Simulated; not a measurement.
# Lu2O8Al2, r2SCAN: a self-consistent calculation at fixed positions

Program: an electronic-structure code (development build), plane waves with its own PAW datasets. The cell is a known structure type with other elements put in, at an estimated volume. It was generated, and needn't be a real material.

## Input

Lengths are in Å, energies in eV and positions fractional. Keys for the starting density, mixing and convergence are left out.

```yaml
crystal:
  lattice:
    - [-3.534953, 3.534953, 3.117625]
    - [3.534953, -3.534953, 3.117625]
    - [3.534953, 3.534953, -3.117625]
  atoms:
    - { symbol: Lu, position: [0.0, 0.0, 0.0] }
    - { symbol: Lu, position: [0.75, 0.25, 0.5] }
    - { symbol: O, position: [0.511, 0.331, 0.18] }
    - { symbol: O, position: [0.081, 0.401, 0.32] }
    - { symbol: O, position: [0.151, 0.331, 0.82] }
    - { symbol: O, position: [0.081, 0.761, 0.68] }
    - { symbol: O, position: [0.239, 0.919, 0.32] }
    - { symbol: O, position: [0.669, 0.489, 0.82] }
    - { symbol: O, position: [0.599, 0.919, 0.68] }
    - { symbol: O, position: [0.669, 0.849, 0.18] }
    - { symbol: Al, position: [0.5, 0.5, 0.0] }
    - { symbol: Al, position: [0.25, 0.75, 0.5] }
kpoints:
  mp_grid: { grid: [4, 4, 4], shift: [0.0, 0.0, 0.0] }
magnetization:
  spin_polarized: false
scf:
  occupations: { method: fermi_dirac, width: 0.0102 }
  lower_state_search: "off"
hamiltonian:
  pseudopotentials: { kind: paw }
  xc: r2scan
basis:
  ecutwfc: 500
```

## Result

- Free energy: -35124.0465 eV per cell, -2927.0039 eV per atom (its zero depends on the PAW datasets)
- Energy extrapolated to zero smearing: -35124.0425 eV per cell
- Valence electrons: 104
- k-points at the start of the run: 13
- Spin: not polarised

Electrons near each atom are the smooth valence density's integral over a sphere (radii in Å: Lu 1.40, O 0.95, Al 1.40). The spheres may overlap, only waves up to 11 Å⁻¹ are summed, and the values aren't ionic charges.

| Atom | Electrons |
|---|---|
| Lu 1 | 22.79 |
| Lu 2 | 22.79 |
| O 3 | 5.70 |
| O 4 | 5.70 |
| O 5 | 5.70 |
| O 6 | 5.70 |
| O 7 | 5.70 |
| O 8 | 5.70 |
| O 9 | 5.70 |
| O 10 | 5.70 |
| Al 11 | 6.08 |
| Al 12 | 6.08 |

Long-wave Fourier components of the smooth valence density, as its integral over the cell times exp(-iG·r), in electrons:

| h k l | d, Å | Re | Im |
|---|---|---|---|
| 0 1 -1 | 4.676 | 17.2 | 17.2 |
| 1 0 0 | 4.676 | 17.2 | 17.2 |
| 0 1 0 | 4.676 | 17.2 | -17.2 |
| 1 0 -1 | 4.676 | 17.2 | -17.2 |
| 1 -1 1 | 3.535 | 46.0 | 0.00 |
| 1 -1 -1 | 3.535 | 46.0 | 0.00 |
| 0 1 -2 | 2.820 | 9.01 | -9.01 |
| 1 0 1 | 2.820 | 9.01 | -9.01 |
| 0 1 1 | 2.820 | 9.01 | 9.01 |
| 1 0 -2 | 2.820 | 9.01 | 9.01 |
| 1 -2 0 | 2.820 | 9.01 | -9.01 |
| 1 -2 1 | 2.820 | 9.01 | 9.01 |
| 2 -1 0 | 2.820 | 9.01 | -9.01 |
| 2 -1 -1 | 2.820 | 9.01 | 9.01 |

This state isn't known to be the ground state.
